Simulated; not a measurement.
# ReO6Sr2Zn, a composed functional: a self-consistent calculation at fixed positions

Program: an electronic-structure code (development build), plane waves with its own PAW datasets. The cell is strained, with displaced atoms. It was generated, and needn't be a real material.

## Input

Lengths are in Å, energies in eV and positions fractional. Keys for the starting density, mixing and convergence are left out.

```yaml
crystal:
  lattice:
    - [0.028392, 5.535245, 0.065689]
    - [5.547575, 0.028392, -0.037927]
    - [2.815196, 2.734685, -4.01774]
  atoms:
    - { symbol: Re, position: [0.479019, 0.469409, 0.029012] }
    - { symbol: O, position: [0.253552, 0.230527, 0.489969] }
    - { symbol: O, position: [0.74986, 0.747816, 0.497372] }
    - { symbol: O, position: [0.228413, 0.28441, 0.001386] }
    - { symbol: O, position: [0.298493, 0.773823, 0.004061] }
    - { symbol: O, position: [0.772479, 0.704629, 0.979744] }
    - { symbol: O, position: [0.697928, 0.207731, 0.995856] }
    - { symbol: Sr, position: [0.766894, 0.214033, 0.509265] }
    - { symbol: Sr, position: [0.253595, 0.765582, 0.500797] }
    - { symbol: Zn, position: [0.964448, 0.016974, 0.019046] }
kpoints:
  mp_grid: { grid: [2, 3, 3], shift: [0, 0, 0] }
magnetization:
  spin_polarized: false
scf:
  occupations: { method: fermi_dirac }
hamiltonian:
  pseudopotentials: { kind: paw }
  xc:
    exchange: pbe
    correlation: pbe
    exx: { coeff: 0.202, omega: 0.148 }
basis:
  ecutwfc: 420
```

## Result

The hybrid ran on the mesh above. Its free energy and density were then corrected to a 4×4×5 mesh, by adding the change that a PBE run showed between the two meshes.

- Free energy: -24689.4086 eV per cell, -2468.9409 eV per atom (its zero depends on the PAW datasets)
- Valence electrons: 83
- k-points at the start of the run: 10
- Spin: not polarised

Electrons near each atom are the smooth valence density's integral over a sphere (radii in Å: Re 1.40, O 0.95, Sr 1.40, Zn 1.40). The spheres may overlap, only waves up to 11 Å⁻¹ are summed, and the values aren't ionic charges.

| Atom | Electrons |
|---|---|
| Re 1 | 14.72 |
| O 2 | 5.79 |
| O 3 | 5.72 |
| O 4 | 5.82 |
| O 5 | 5.73 |
| O 6 | 5.75 |
| O 7 | 5.85 |
| Sr 8 | 8.07 |
| Sr 9 | 8.06 |
| Zn 10 | 12.00 |

Long-wave Fourier components of the smooth valence density, as its integral over the cell times exp(-iG·r), in electrons:

| h k l | d, Å | Re | Im |
|---|---|---|---|
| 1 0 0 | 4.614 | -2.62 | 0.80 |
| 0 1 1 | 4.599 | -4.81 | -2.71 |
| 0 1 0 | 4.540 | 1.51 | -2.74 |
| 1 0 1 | 4.513 | -4.91 | 1.57 |
| 0 0 1 | 4.030 | 17.4 | -2.40 |
| 1 1 1 | 3.938 | 16.4 | 2.49 |
| 1 -1 0 | 3.897 | 16.6 | 3.29 |
| 1 -1 -1 | 2.839 | 13.7 | 4.36 |
| 1 1 0 | 2.827 | 13.9 | 3.09 |
| 1 1 2 | 2.807 | 14.3 | -3.80 |
| 0 2 1 | 2.773 | 16.3 | -0.76 |
| 2 0 1 | 2.767 | 16.5 | 1.41 |
| 1 -1 1 | 2.765 | 14.0 | -0.47 |
| 1 0 -1 | 2.440 | 0.67 | 0.43 |

This state isn't known to be the ground state.
